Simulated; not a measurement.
# CuF3K, PBE +U: a self-consistent calculation at fixed positions

Program: an electronic-structure code (development build), plane waves with its own PAW datasets. The cell is a known structure type with other elements put in, at an estimated volume. It was generated, and needn't be a real material.

## Input

Lengths are in Å, energies in eV and positions fractional. Keys for the starting density, mixing and convergence are left out.

```yaml
crystal:
  lattice:
    - [4.11043147, 0.0, 0.0]
    - [0.0, 4.11043147, 0.0]
    - [0.0, 0.0, 4.11043147]
  atoms:
    - { symbol: Cu, position: [0.0, 0.0, 0.0], spin: 1.0 }
    - { symbol: F, position: [0.5, 0.0, 0.0] }
    - { symbol: F, position: [0.0, 0.5, 0.0] }
    - { symbol: F, position: [0.0, 0.0, 0.5] }
    - { symbol: K, position: [0.5, 0.5, 0.5] }
kpoints:
  mp_grid: { grid: [5, 5, 5], shift: [0.0, 0.0, 0.0] }
magnetization:
  spin_polarized: true
scf:
  occupations: { method: fermi_dirac }
hamiltonian:
  pseudopotentials: { kind: paw }
  xc: pbe
  hubbard:
    projectors: all-electron-ortho-atomic
    sites: [{ species: Cu, l: d, u_eff: 6.22 }]
basis:
  ecutwfc: 420
```

## Result

- Free energy: -10589.0011 eV per cell, -2117.8002 eV per atom (its zero depends on the PAW datasets)
- Energy extrapolated to zero smearing: -10589.0009 eV per cell
- Valence electrons: 49
- k-points at the start of the run: 63 (the crystal's symmetry wasn't imposed)
- Spin: collinear
- Total spin moment of the cell: about 1.0 μB

Electrons near each atom are the smooth valence density's integral over a sphere (radii in Å: Cu 1.40, F 0.96, K 1.40). The spheres may overlap, only waves up to 11 Å⁻¹ are summed, and the values aren't ionic charges. The spin moments are the program's own, from other spheres that don't overlap.

| Atom | Electrons | Spin moment, μB |
|---|---|---|
| Cu 1 | 18.41 | 0.85 |
| F 2 | 6.70 | 0.02 |
| F 3 | 6.69 | 0.07 |
| F 4 | 6.70 | 0.02 |
| K 5 | 7.80 | 0.00 |

Eigenvalues of the Hubbard occupation matrices (spin up; spin down):

- Cu 1 3d: 0.99 0.99 1.00 1.00 1.00; 0.15 0.99 1.00 1.00 1.00

Long-wave Fourier components of the smooth valence density, as the integral over the cell of the density times exp(-iG·r), in electrons:

| h k l | d, Å | Re | Im |
|---|---|---|---|
| 0 0 1 | 4.110 | 15.8 | 0.00 |
| 0 1 0 | 4.110 | 15.9 | 0.00 |
| 1 0 0 | 4.110 | 15.8 | 0.00 |
| 0 1 1 | 2.906 | 13.6 | 0.00 |
| 0 1 -1 | 2.906 | 13.6 | 0.00 |
| 1 0 1 | 2.906 | 13.5 | 0.00 |
| 1 0 -1 | 2.906 | 13.5 | 0.00 |
| 1 1 0 | 2.906 | 13.6 | 0.00 |
| 1 -1 0 | 2.906 | 13.6 | 0.00 |
| 1 1 1 | 2.373 | -5.26 | 0.00 |
| 1 1 -1 | 2.373 | -5.26 | 0.00 |
| 1 -1 1 | 2.373 | -5.26 | 0.00 |
| 1 -1 -1 | 2.373 | -5.26 | 0.00 |
| 0 0 2 | 2.055 | 26.9 | 0.00 |

This state isn't known to be the ground state.
